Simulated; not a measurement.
# Lu2Si2Ir2, PBE: a self-consistent calculation at fixed positions

Program: an electronic-structure code (development build), plane waves with its own PAW datasets. The cell is a known structure type with other elements put in, then strained and with its atoms displaced. It was generated, and needn't be a real material.

## Input

Lengths are in Å, energies in eV and positions fractional. Keys for the starting density, mixing and convergence are left out.

```yaml
crystal:
  lattice:
    - [2.035258, 3.626668, -0.094418]
    - [-2.046833, 3.63335, -0.097358]
    - [0.004927, -0.185557, 6.931255]
  atoms:
    - { symbol: Lu, position: [0.027994, 0.981963, 0.984588] }
    - { symbol: Lu, position: [0.987723, 0.992322, 0.50871] }
    - { symbol: Si, position: [0.326918, 0.310454, 0.279572] }
    - { symbol: Si, position: [0.346008, 0.332889, 0.707656] }
    - { symbol: Ir, position: [0.625011, 0.671053, 0.21576] }
    - { symbol: Ir, position: [0.651169, 0.60821, 0.752275] }
kpoints:
  mp_grid: { grid: [5, 5, 3], shift: [0.5, 0.5, 0.0] }
magnetization:
  spin_polarized: false
scf:
  occupations: { method: methfessel_paxton, width: 0.0162 }
  lower_state_search: "off"
hamiltonian:
  pseudopotentials: { kind: paw }
  xc: pbe
basis:
  ecutwfc: 420
```

## Result

- Free energy: -54611.1360 eV per cell, -9101.8560 eV per atom (its zero depends on the PAW datasets)
- Energy extrapolated to zero smearing: -54611.1360 eV per cell
- Valence electrons: 92
- k-points at the start of the run: 38
- Spin: not polarised

Electrons near each atom are the smooth valence density's integral over a sphere (radii in Å: Lu 1.40, Si 1.40, Ir 1.40). The spheres may overlap, only waves up to 11 Å⁻¹ are summed, and the values aren't ionic charges.

| Atom | Electrons |
|---|---|
| Lu 1 | 23.12 |
| Lu 2 | 23.15 |
| Si 3 | 3.79 |
| Si 4 | 4.17 |
| Ir 5 | 16.25 |
| Ir 6 | 16.42 |

Long-wave Fourier components of the smooth valence density, as its integral over the cell times exp(-iG·r), in electrons:

| h k l | d, Å | Re | Im |
|---|---|---|---|
| 0 0 1 | 6.924 | 1.96 | 3.78 |
| 1 1 0 | 3.626 | 32.1 | -19.0 |
| 0 1 0 | 3.562 | 21.6 | 17.6 |
| 1 0 0 | 3.553 | 20.6 | 13.0 |
| 0 0 2 | 3.462 | 12.3 | -3.13 |
| 1 1 -1 | 3.285 | -0.77 | -11.8 |
| 0 1 -1 | 3.203 | -3.24 | 4.62 |
| 1 0 -1 | 3.193 | -0.47 | -5.98 |
| 1 1 1 | 3.144 | 0.21 | -0.74 |
| 0 1 1 | 3.133 | 1.08 | 2.88 |
| 1 0 1 | 3.129 | -2.78 | 1.39 |
| 1 1 -2 | 2.573 | 36.4 | 13.4 |
| 0 1 -2 | 2.517 | 37.9 | -11.0 |
| 1 0 -2 | 2.511 | 37.6 | -15.9 |

This state isn't known to be the ground state.
